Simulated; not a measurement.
# LaNi9Mg2, LDA with spin-orbit coupling: a self-consistent calculation at fixed positions

Program: an electronic-structure code (development build), plane waves with its own PAW datasets. The cell is strained, with displaced atoms. It was generated, and needn't be a real material.

## Input

Lengths are in Å, energies in eV and positions fractional. Keys for the starting density, mixing and convergence are left out.

```yaml
crystal:
  lattice:
    - [5.030514, -0.007336, -0.003475]
    - [-2.52161, 4.347942, -0.009803]
    - [-0.001381, -2.917717, 7.835204]
  atoms:
    - { symbol: La, position: [0.973522, 0.979079, 0.000386] }
    - { symbol: Ni, position: [0.492074, 0.983942, 0.499037] }
    - { symbol: Ni, position: [0.654274, 0.306949, 0.002719] }
    - { symbol: Ni, position: [0.359365, 0.705729, 0.010011] }
    - { symbol: Ni, position: [0.57216, 0.659041, 0.249862] }
    - { symbol: Ni, position: [0.617679, 0.182099, 0.263803] }
    - { symbol: Ni, position: [0.102646, 0.681744, 0.274977] }
    - { symbol: Ni, position: [0.403873, 0.330388, 0.744332] }
    - { symbol: Ni, position: [0.920905, 0.310587, 0.751082] }
    - { symbol: Ni, position: [0.432165, 0.83411, 0.750553] }
    - { symbol: Mg, position: [0.155983, 0.29036, 0.430236] }
    - { symbol: Mg, position: [0.838137, 0.709276, 0.564332] }
kpoints:
  mp_grid: { grid: [4, 5, 3], shift: [0.5, 0.0, 0.5] }
magnetization:
  noncollinear: true
  spin_orbit: true
scf:
  occupations: { method: fermi_dirac }
hamiltonian:
  pseudopotentials: { kind: paw_fr }
  xc: lda
basis:
  ecutwfc: 420
```

## Result

- Free energy: -61849.5535 eV per cell, -5154.1295 eV per atom (its zero depends on the PAW datasets)
- Energy extrapolated to zero smearing: -61849.3028 eV per cell
- Valence electrons: 193
- k-points at the start of the run: 30
- Spin: spinor wavefunctions, with every site's spin moment under 0.01 μB

Electrons near each atom are the smooth valence density's integral over a sphere (radii in Å: La 1.40, Ni 1.38, Mg 1.40). The spheres may overlap, only waves up to 11 Å⁻¹ are summed, and the values aren't ionic charges.

| Atom | Electrons |
|---|---|
| La 1 | 8.38 |
| Ni 2 | 17.88 |
| Ni 3 | 17.82 |
| Ni 4 | 17.86 |
| Ni 5 | 17.80 |
| Ni 6 | 17.82 |
| Ni 7 | 17.83 |
| Ni 8 | 17.74 |
| Ni 9 | 17.74 |
| Ni 10 | 17.81 |
| Mg 11 | 8.95 |
| Mg 12 | 8.97 |

Long-wave Fourier components of the smooth valence density, as its integral over the cell times exp(-iG·r), in electrons:

| h k l | d, Å | Re | Im |
|---|---|---|---|
| 0 0 1 | 7.827 | 4.85 | -1.53 |
| 1 -1 0 | 4.285 | -41.2 | 7.84 |
| 0 1 -1 | 4.276 | -36.1 | -4.26 |
| 1 0 0 | 4.272 | -45.4 | 1.37 |
| 1 -1 1 | 4.088 | -15.0 | 5.77 |
| 1 0 -1 | 4.083 | -15.0 | 2.79 |
| 0 1 0 | 4.067 | -6.02 | 1.19 |
| 0 0 2 | 3.914 | -28.1 | 4.61 |
| 0 1 -2 | 3.501 | 11.1 | 4.25 |
| 1 -1 -1 | 3.497 | 7.37 | -2.86 |
| 1 0 1 | 3.487 | 3.31 | 3.41 |
| 1 -1 2 | 3.197 | -1.35 | -11.7 |
| 1 0 -2 | 3.197 | -5.57 | -3.28 |
| 0 1 1 | 3.180 | 5.41 | 1.84 |

This state isn't known to be the ground state.
